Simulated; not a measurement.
# PuSb, PBE +U with spin-orbit coupling: a self-consistent calculation at fixed positions

Program: an electronic-structure code (development build), plane waves with its own PAW datasets. The cell is a known structure type with other elements put in, at an estimated volume. It was generated, and needn't be a real material.

## Input

Lengths are in Å, energies in eV and positions fractional. Keys for the starting density, mixing and convergence are left out.

```yaml
crystal:
  lattice:
    - [0.0, 3.17485032, 3.17485032]
    - [3.17485032, 0.0, 3.17485032]
    - [3.17485032, 3.17485032, 0.0]
  atoms:
    - { symbol: Pu, position: [0.0, 0.0, 0.0] }
    - { symbol: Sb, position: [0.5, 0.5, 0.5] }
kpoints:
  mp_grid: { grid: [5, 5, 5], shift: [0.0, 0.0, 0.0] }
magnetization:
  noncollinear: true
  spin_orbit: true
scf:
  occupations: { method: gaussian, width: 0.0135 }
hamiltonian:
  pseudopotentials: { kind: paw_fr }
  xc: pbe
  hubbard:
    projectors: all-electron-ortho-atomic
    sites: [{ species: Pu, l: f, u_eff: 6.35 }]
basis:
  ecutwfc: 420
```

## Result

- Free energy: -21654.7124 eV per cell, -10827.3562 eV per atom (its zero depends on the PAW datasets)
- Energy extrapolated to zero smearing: -21654.7117 eV per cell
- Valence electrons: 31
- k-points at the start of the run: 63 (the crystal's symmetry wasn't imposed)
- Spin: spinor wavefunctions, with every site's spin moment under 0.01 μB

Electrons near each atom are the smooth valence density's integral over a sphere (radii in Å: Pu 1.40, Sb 1.40). The spheres may overlap, only waves up to 11 Å⁻¹ are summed, and the values aren't ionic charges.

| Atom | Electrons |
|---|---|
| Pu 1 | 13.28 |
| Sb 2 | 13.26 |

Eigenvalues of the Hubbard occupation matrices (spin and orbital together):

- Pu 1 5f: 0.00 0.00 0.01 0.01 0.01 0.01 0.01 0.01 0.91 0.91 0.91 0.91 0.98 0.98

Long-wave Fourier components of the smooth valence density, as the integral over the cell of the density times exp(-iG·r), in electrons:

| h k l | d, Å | Re | Im |
|---|---|---|---|
| 0 1 0 | 3.666 | -0.99 | 0.00 |
| 1 0 0 | 3.666 | -0.99 | 0.00 |
| 0 0 1 | 3.666 | -0.99 | 0.00 |
| 1 1 1 | 3.666 | -0.99 | 0.00 |
| 0 1 1 | 3.175 | 17.4 | 0.00 |
| 1 0 1 | 3.175 | 17.4 | 0.00 |
| 1 1 0 | 3.175 | 17.4 | 0.00 |
| 0 1 -1 | 2.245 | 11.4 | 0.00 |
| 1 0 -1 | 2.245 | 11.4 | 0.00 |
| 1 2 1 | 2.245 | 11.4 | 0.00 |
| 1 -1 0 | 2.245 | 11.4 | 0.00 |
| 2 1 1 | 2.245 | 11.4 | 0.00 |
| 1 1 2 | 2.245 | 11.4 | 0.00 |
| 1 2 0 | 1.915 | -2.21 | 0.00 |

A later search on this cell and these settings reached a state 1235 meV per atom lower, so the state above isn't the ground state. An open f shell has many self-consistent states, and a run often ends in a higher one.
